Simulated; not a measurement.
# PYb, a composed functional +U: a self-consistent calculation at fixed positions

Program: an electronic-structure code (development build), plane waves with its own PAW datasets. The cell is a known structure type with other elements put in, at an estimated volume. It was generated, and needn't be a real material.

## Input

Lengths are in Å, energies in eV and positions fractional. Keys for the starting density, mixing and convergence are left out.

```yaml
crystal:
  lattice:
    - [0.0, 2.786862, 2.786862]
    - [2.786862, 0.0, 2.786862]
    - [2.786862, 2.786862, 0.0]
  atoms:
    - { symbol: P, position: [0.5, 0.5, 0.5] }
    - { symbol: Yb, position: [0.0, 0.0, 0.0] }
kpoints:
  mp_grid: { grid: [6, 6, 6], shift: [0.0, 0.0, 0.0] }
magnetization:
  spin_polarized: false
scf:
  occupations: { method: fermi_dirac }
hamiltonian:
  pseudopotentials: { kind: paw }
  xc: { exchange: r2scan, correlation: pbesol }
  hubbard:
    projectors: all-electron-ortho-atomic
    sites: [{ species: Yb, l: f, u_eff: 4.12 }]
basis:
  ecutwfc: 500
```

## Result

- Free energy: -14581.2614 eV per cell, -7290.6307 eV per atom (its zero depends on the PAW datasets)
- Energy extrapolated to zero smearing: -14581.2271 eV per cell
- Valence electrons: 29
- k-points at the start of the run: 16
- Spin: not polarised

Electrons near each atom are the smooth valence density's integral over a sphere (radii in Å: P 1.39, Yb 1.40). The spheres may overlap, only waves up to 11 Å⁻¹ are summed, and the values aren't ionic charges.

| Atom | Electrons |
|---|---|
| P 1 | 4.63 |
| Yb 2 | 22.12 |

Eigenvalues of the Hubbard occupation matrices (for one spin):

- Yb 2 4f: 0.95 0.95 0.95 0.99 0.99 0.99 1.00

Long-wave Fourier components of the smooth valence density, as its integral over the cell times exp(-iG·r), in electrons:

| h k l | d, Å | Re | Im |
|---|---|---|---|
| 0 1 0 | 3.218 | 15.0 | 0.00 |
| 1 0 0 | 3.218 | 15.0 | 0.00 |
| 0 0 1 | 3.218 | 15.0 | 0.00 |
| 1 1 1 | 3.218 | 15.0 | 0.00 |
| 0 1 1 | 2.787 | 17.3 | 0.00 |
| 1 0 1 | 2.787 | 17.3 | 0.00 |
| 1 1 0 | 2.787 | 17.3 | 0.00 |
| 0 1 -1 | 1.971 | 12.0 | 0.00 |
| 1 0 -1 | 1.971 | 12.0 | 0.00 |
| 1 1 2 | 1.971 | 12.0 | 0.00 |
| 1 2 1 | 1.971 | 12.0 | 0.00 |
| 1 -1 0 | 1.971 | 12.0 | 0.00 |
| 2 1 1 | 1.971 | 12.0 | 0.00 |
| 0 2 1 | 1.681 | 9.73 | 0.00 |

This state isn't known to be the ground state.
